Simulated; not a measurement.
# O6Pb2TeMg, a composed functional: a self-consistent calculation at fixed positions

Program: an electronic-structure code (development build), plane waves with its own PAW datasets. The cell is strained, with displaced atoms. It was generated, and needn't be a real material.

## Input

Lengths are in Å, energies in eV and positions fractional. Keys for the starting density, mixing and convergence are left out.

```yaml
crystal:
  lattice:
    - [0.210841, 3.999104, 3.890074]
    - [4.319761, -0.087997, 4.188911]
    - [4.119511, 4.097692, 0.112253]
  atoms:
    - { symbol: O, position: [0.779435, 0.260388, 0.24613] }
    - { symbol: O, position: [0.18896, 0.757072, 0.303304] }
    - { symbol: O, position: [0.268815, 0.71931, 0.734534] }
    - { symbol: O, position: [0.715685, 0.227472, 0.754044] }
    - { symbol: O, position: [0.252599, 0.314535, 0.674804] }
    - { symbol: O, position: [0.717717, 0.725739, 0.266023] }
    - { symbol: Pb, position: [0.254629, 0.263798, 0.279575] }
    - { symbol: Pb, position: [0.743268, 0.76233, 0.729177] }
    - { symbol: Te, position: [0.48944, 0.513465, 0.494142] }
    - { symbol: Mg, position: [0.983649, 0.949836, 0.008698] }
kpoints:
  mp_grid: { grid: [4, 4, 4], shift: [0.5, 0.0, 0.0] }
magnetization:
  spin_polarized: false
scf:
  occupations: { method: fermi_dirac }
  lower_state_search: "off"
hamiltonian:
  pseudopotentials: { kind: paw }
  xc: { exchange: r2scan, correlation: pbe }
basis:
  ecutwfc: 500
```

## Result

- Free energy: -36169.3248 eV per cell, -3616.9325 eV per atom (its zero depends on the PAW datasets)
- Energy extrapolated to zero smearing: -36169.3248 eV per cell
- Valence electrons: 90
- k-points at the start of the run: 32
- Spin: not polarised

Electrons near each atom are the smooth valence density's integral over a sphere (radii in Å: O 0.95, Pb 1.40, Te 1.40, Mg 1.40). The spheres may overlap, only waves up to 11 Å⁻¹ are summed, and the values aren't ionic charges.

| Atom | Electrons |
|---|---|
| O 1 | 5.66 |
| O 2 | 5.76 |
| O 3 | 5.86 |
| O 4 | 5.72 |
| O 5 | 5.91 |
| O 6 | 5.94 |
| Pb 7 | 11.74 |
| Pb 8 | 11.76 |
| Te 9 | 15.87 |
| Mg 10 | 9.36 |

Long-wave Fourier components of the smooth valence density, as its integral over the cell times exp(-iG·r), in electrons:

| h k l | d, Å | Re | Im |
|---|---|---|---|
| 0 1 0 | 4.917 | -7.85 | 3.88 |
| 1 1 1 | 4.774 | -5.41 | 1.80 |
| 0 0 1 | 4.601 | -12.0 | -1.11 |
| 1 0 0 | 4.451 | -4.33 | 0.16 |
| 0 1 1 | 4.098 | 10.4 | 1.56 |
| 1 0 1 | 4.089 | 10.3 | 2.55 |
| 1 1 0 | 3.965 | 9.99 | 7.35 |
| 1 2 1 | 3.006 | 20.3 | 2.58 |
| 0 1 -1 | 2.915 | 22.6 | 1.05 |
| 1 1 2 | 2.904 | 20.0 | 3.59 |
| 1 -1 0 | 2.886 | 21.1 | 2.77 |
| 2 1 1 | 2.783 | 20.2 | -4.84 |
| 1 0 -1 | 2.715 | 19.5 | 8.17 |
| 0 2 1 | 2.543 | 2.49 | 4.60 |

This state isn't known to be the ground state.
